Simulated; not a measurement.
# SrZrO3K2P2Cu2, a composed functional: a self-consistent calculation at fixed positions

Program: an electronic-structure code (development build), plane waves with its own PAW datasets. The cell is a stack of two films. It was generated, and needn't be a real material.

## Input

Lengths are in Å, energies in eV and positions fractional. Keys for the starting density, mixing and convergence are left out.

```yaml
crystal:
  lattice:
    - [4.147953, 0.00262, 0.053977]
    - [0.00262, 4.015471, -0.024028]
    - [0.162066, -0.072143, 12.449861]
  atoms:
    - { symbol: Sr, position: [0.302574, 0.891507, 0.236043] }
    - { symbol: Zr, position: [0.810355, 0.365975, 0.080433] }
    - { symbol: O, position: [0.83184, 0.363853, 0.227209] }
    - { symbol: O, position: [0.317522, 0.393992, 0.07319] }
    - { symbol: O, position: [0.810415, 0.873002, 0.07541] }
    - { symbol: K, position: [0.743069, 0.413216, 0.796479] }
    - { symbol: K, position: [0.26899, 0.929029, 0.610764] }
    - { symbol: P, position: [0.748475, 0.447667, 0.498313] }
    - { symbol: P, position: [0.262271, 0.921702, 0.901487] }
    - { symbol: Cu, position: [0.750664, 0.911345, 0.390117], spin: 1.0 }
    - { symbol: Cu, position: [0.272592, 0.419005, 0.388301], spin: 1.0 }
kpoints:
  mp_grid: { grid: [4, 5, 2], shift: [0.0, 0.5, 0.5] }
magnetization:
  spin_polarized: true
scf:
  occupations: { method: gaussian, width: 0.0212 }
hamiltonian:
  pseudopotentials: { kind: paw }
  xc: { exchange: r2scan, correlation: pbe }
basis:
  ecutwfc: 500
```

## Result

- Free energy: -27323.4808 eV per cell, -2483.9528 eV per atom (its zero depends on the PAW datasets)
- Energy extrapolated to zero smearing: -27323.4808 eV per cell
- Valence electrons: 106
- k-points at the start of the run: 20
- Spin: collinear
- Total spin moment of the cell: about 2.1 μB

Electrons near each atom are the smooth valence density's integral over a sphere (radii in Å: Sr 1.40, Zr 1.40, O 0.95, K 1.40, P 1.39, Cu 1.40). The spheres may overlap, only waves up to 11 Å⁻¹ are summed, and the values aren't ionic charges. The spin moments are the program's own, from other spheres that don't overlap.

| Atom | Electrons | Spin moment, μB |
|---|---|---|
| Sr 1 | 8.10 | 0.00 |
| Zr 2 | 10.90 | -0.01 |
| O 3 | 5.77 | 0.01 |
| O 4 | 5.75 | 0.12 |
| O 5 | 5.82 | 0.09 |
| K 6 | 7.89 | 0.05 |
| K 7 | 7.88 | 0.01 |
| P 8 | 4.56 | 0.00 |
| P 9 | 4.04 | 1.16 |
| Cu 10 | 18.45 | 0.00 |
| Cu 11 | 18.38 | 0.00 |

Long-wave Fourier components of the smooth valence density, as its integral over the cell times exp(-iG·r), in electrons:

| h k l | d, Å | Re | Im |
|---|---|---|---|
| 0 0 1 | 12.446 | -11.3 | -33.7 |
| 0 0 2 | 6.223 | 5.60 | 15.0 |
| 0 0 3 | 4.149 | 8.49 | -31.7 |
| 1 0 0 | 4.147 | -0.35 | 6.30 |
| 0 1 0 | 4.015 | -4.54 | -4.69 |
| 1 0 1 | 3.965 | 6.45 | 6.11 |
| 1 0 -1 | 3.904 | 2.48 | 8.64 |
| 0 1 -1 | 3.835 | -4.09 | -7.84 |
| 0 1 1 | 3.808 | -7.31 | -4.45 |
| 1 0 2 | 3.493 | -0.50 | -3.63 |
| 1 0 -2 | 3.410 | 0.86 | 4.52 |
| 0 1 -2 | 3.392 | 1.82 | 2.49 |
| 0 1 2 | 3.356 | -1.91 | -1.24 |
| 0 0 4 | 3.111 | -27.4 | -5.55 |

This state isn't known to be the ground state.
